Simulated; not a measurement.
# BaNGeH, PBE: a self-consistent calculation at fixed positions

Program: an electronic-structure code (development build), plane waves with its own PAW datasets. The cell is a known structure type with other elements put in, then strained and with its atoms displaced. It was generated, and needn't be a real material.

## Input

Lengths are in Å, energies in eV and positions fractional. Keys for the starting density, mixing and convergence are left out.

```yaml
crystal:
  lattice:
    - [2.124442, 3.652717, 0.012107]
    - [-2.124195, 3.652574, 0.00348]
    - [0.010357, 0.010803, 5.0846]
  atoms:
    - { symbol: Ba, position: [0.004923, 0.031103, 0.002855] }
    - { symbol: "N", position: [0.687926, 0.670425, 0.561709] }
    - { symbol: Ge, position: [0.332241, 0.334681, 0.44986] }
    - { symbol: H, position: [0.717685, 0.628468, 0.886706] }
kpoints:
  mp_grid: { grid: [5, 5, 4], shift: [0.5, 0.5, 0.0] }
magnetization:
  spin_polarized: false
scf:
  occupations: { method: gaussian, width: 0.0206 }
  lower_state_search: "off"
hamiltonian:
  pseudopotentials: { kind: paw }
  xc: pbe
basis:
  ecutwfc: 420
```

## Result

- Free energy: -10642.4153 eV per cell, -2660.6038 eV per atom (its zero depends on the PAW datasets)
- Energy extrapolated to zero smearing: -10642.4149 eV per cell
- Valence electrons: 30
- k-points at the start of the run: 51
- Spin: not polarised

Electrons near each atom are the smooth valence density's integral over a sphere (radii in Å: Ba 1.40, N 1.02, Ge 1.40, H 0.66). The spheres may overlap, only waves up to 11 Å⁻¹ are summed, and the values aren't ionic charges.

| Atom | Electrons |
|---|---|
| Ba 1 | 7.41 |
| N 2 | 4.37 |
| Ge 3 | 12.60 |
| H 4 | 0.59 |

Long-wave Fourier components of the smooth valence density, as its integral over the cell times exp(-iG·r), in electrons:

| h k l | d, Å | Re | Im |
|---|---|---|---|
| 0 0 1 | 5.085 | -8.24 | -1.61 |
| 1 0 0 | 3.673 | -2.29 | -5.09 |
| 0 1 0 | 3.673 | -3.28 | -6.16 |
| 1 1 0 | 3.653 | -3.69 | 4.58 |
| 1 0 1 | 2.985 | 4.80 | 6.33 |
| 0 1 -1 | 2.979 | 13.0 | 4.27 |
| 0 1 1 | 2.975 | 5.03 | 5.45 |
| 1 1 1 | 2.973 | 13.3 | -6.23 |
| 1 0 -1 | 2.969 | 13.1 | 4.56 |
| 1 1 -1 | 2.961 | 5.51 | -7.08 |
| 0 0 2 | 2.542 | 11.4 | 3.51 |
| 1 -1 0 | 2.124 | 11.5 | -0.15 |
| 2 1 0 | 2.113 | 11.3 | -1.05 |
| 1 2 0 | 2.113 | 11.3 | -0.88 |

This state isn't known to be the ground state.
